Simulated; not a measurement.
# Si6V3, PBE: a self-consistent calculation at fixed positions

Program: an electronic-structure code (development build), plane waves with its own PAW datasets. The cell is strained, with displaced atoms. It was generated, and needn't be a real material.

## Input

Lengths are in Å, energies in eV and positions fractional. Keys for the starting density, mixing and convergence are left out.

```yaml
crystal:
  lattice:
    - [4.753319, 0.021547, -0.037434]
    - [-2.357999, 4.028444, 0.049792]
    - [-0.052185, 0.050022, 6.265731]
  atoms:
    - { symbol: Si, position: [0.162458, 0.278843, 0.025764] }
    - { symbol: Si, position: [0.813853, 0.20156, 0.671333] }
    - { symbol: Si, position: [0.684058, 0.81102, 0.315732] }
    - { symbol: Si, position: [0.832433, 0.676481, 0.008531] }
    - { symbol: Si, position: [0.231146, 0.840325, 0.645714] }
    - { symbol: Si, position: [0.30007, 0.147114, 0.329968] }
    - { symbol: V, position: [0.46415, 0.002415, 0.001698] }
    - { symbol: V, position: [0.451751, 0.483756, 0.665159] }
    - { symbol: V, position: [0.061851, 0.488851, 0.366232] }
kpoints:
  mp_grid: { grid: [5, 5, 3], shift: [0.5, 0.0, 0.5] }
magnetization:
  spin_polarized: false
scf:
  occupations: { method: fermi_dirac }
  lower_state_search: "off"
hamiltonian:
  pseudopotentials: { kind: paw }
  xc: pbe
basis:
  ecutwfc: 420
```

## Result

- Free energy: -12553.5053 eV per cell, -1394.8339 eV per atom (its zero depends on the PAW datasets)
- Energy extrapolated to zero smearing: -12553.4372 eV per cell
- Valence electrons: 63
- k-points at the start of the run: 38
- Spin: not polarised

Electrons near each atom are the smooth valence density's integral over a sphere (radii in Å: Si 1.40, V 1.40). The spheres may overlap, only waves up to 11 Å⁻¹ are summed, and the values aren't ionic charges.

| Atom | Electrons |
|---|---|
| Si 1 | 3.87 |
| Si 2 | 3.70 |
| Si 3 | 3.70 |
| Si 4 | 3.62 |
| Si 5 | 3.95 |
| Si 6 | 4.03 |
| V 7 | 12.57 |
| V 8 | 12.55 |
| V 9 | 12.77 |

Long-wave Fourier components of the smooth valence density, as its integral over the cell times exp(-iG·r), in electrons:

| h k l | d, Å | Re | Im |
|---|---|---|---|
| 0 0 1 | 6.264 | -2.00 | 0.23 |
| 1 0 0 | 4.113 | -8.46 | -9.46 |
| 1 -1 0 | 4.080 | -6.81 | 3.59 |
| 0 1 0 | 4.039 | -7.54 | -2.05 |
| 1 -1 -1 | 3.454 | -6.91 | -16.0 |
| 1 0 -1 | 3.448 | -8.19 | 14.5 |
| 1 0 1 | 3.429 | -9.04 | -10.2 |
| 0 1 1 | 3.419 | 18.3 | -0.78 |
| 1 -1 1 | 3.385 | -4.29 | 4.18 |
| 0 1 -1 | 3.370 | 17.0 | 1.90 |
| 0 0 2 | 3.132 | 3.47 | 0.02 |
| 1 -1 -2 | 2.511 | -7.28 | 8.26 |
| 1 0 -2 | 2.499 | -4.39 | -12.6 |
| 0 1 2 | 2.494 | 10.3 | -0.61 |

This state isn't known to be the ground state.
